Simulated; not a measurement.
# Sm2Cd2, PBE +U: a self-consistent calculation at fixed positions

Program: an electronic-structure code (development build), plane waves with its own PAW datasets. The cell matches entry 1524195 of the Crystallography Open Database, at 1.025 times its volume per atom.

## Input

Lengths are in Å, energies in eV and positions fractional. Keys for the starting density, mixing and convergence are left out.

```yaml
crystal:
  lattice:
    - [3.83172434, 3.83172434, 0.0]
    - [3.83172434, -3.83172434, 0.0]
    - [0.0, 0.0, 3.83172434]
  atoms:
    - { symbol: Sm, position: [0.0, 0.5, 0.5], spin: 5.0 }
    - { symbol: Sm, position: [0.5, 0.0, 0.5], spin: -5.0 }
    - { symbol: Cd, position: [0.0, 0.0, 0.0] }
    - { symbol: Cd, position: [0.5, 0.5, 0.0] }
kpoints:
  mp_grid: { grid: [4, 4, 5], shift: [0.5, 0.5, 0.5] }
magnetization:
  spin_polarized: true
scf:
  occupations: { method: fermi_dirac }
hamiltonian:
  pseudopotentials: { kind: paw }
  xc: pbe
  hubbard:
    projectors: all-electron-ortho-atomic
    sites: [{ species: Sm, l: f, u: 3.86, j: 0.43 }]
basis:
  ecutwfc: 420
```

## Result

- Free energy: -32998.5056 eV per cell, -8249.6264 eV per atom (its zero depends on the PAW datasets)
- Energy extrapolated to zero smearing: -32998.4435 eV per cell
- Valence electrons: 72
- k-points at the start of the run: 40 (the crystal's symmetry wasn't imposed)
- Spin: collinear
- Total spin moment of the cell: about 0.0 μB

Electrons near each atom are the smooth valence density's integral over a sphere (radii in Å: Sm 1.40, Cd 1.40). The spheres may overlap, only waves up to 11 Å⁻¹ are summed, and the values aren't ionic charges. The spin moments are the program's own, from other spheres that don't overlap.

| Atom | Electrons | Spin moment, μB |
|---|---|---|
| Sm 1 | 13.80 | 5.89 |
| Sm 2 | 13.80 | -5.89 |
| Cd 3 | 18.80 | 0.00 |
| Cd 4 | 18.80 | 0.00 |

Long-wave Fourier components of the smooth valence density, as its integral over the cell times exp(-iG·r), in electrons:

| h k l | d, Å | Re | Im |
|---|---|---|---|
| 0 0 1 | 3.832 | 9.63 | 0.00 |
| 1 1 0 | 3.832 | 9.63 | 0.00 |
| 1 -1 0 | 3.832 | 9.63 | 0.00 |
| 0 2 0 | 2.709 | 40.8 | 0.00 |
| 1 1 1 | 2.709 | 40.8 | 0.00 |
| 1 1 -1 | 2.709 | 40.8 | 0.00 |
| 1 -1 1 | 2.709 | 40.8 | 0.00 |
| 1 -1 -1 | 2.709 | 40.8 | 0.00 |
| 2 0 0 | 2.709 | 40.8 | 0.00 |
| 0 2 1 | 2.212 | 8.11 | 0.00 |
| 0 2 -1 | 2.212 | 8.11 | 0.00 |
| 2 0 1 | 2.212 | 8.11 | 0.00 |
| 2 0 -1 | 2.212 | 8.11 | 0.00 |
| 0 0 2 | 1.916 | 27.1 | 0.00 |

This state isn't known to be the ground state. An open f shell has many self-consistent states, and a run often ends in a higher one.
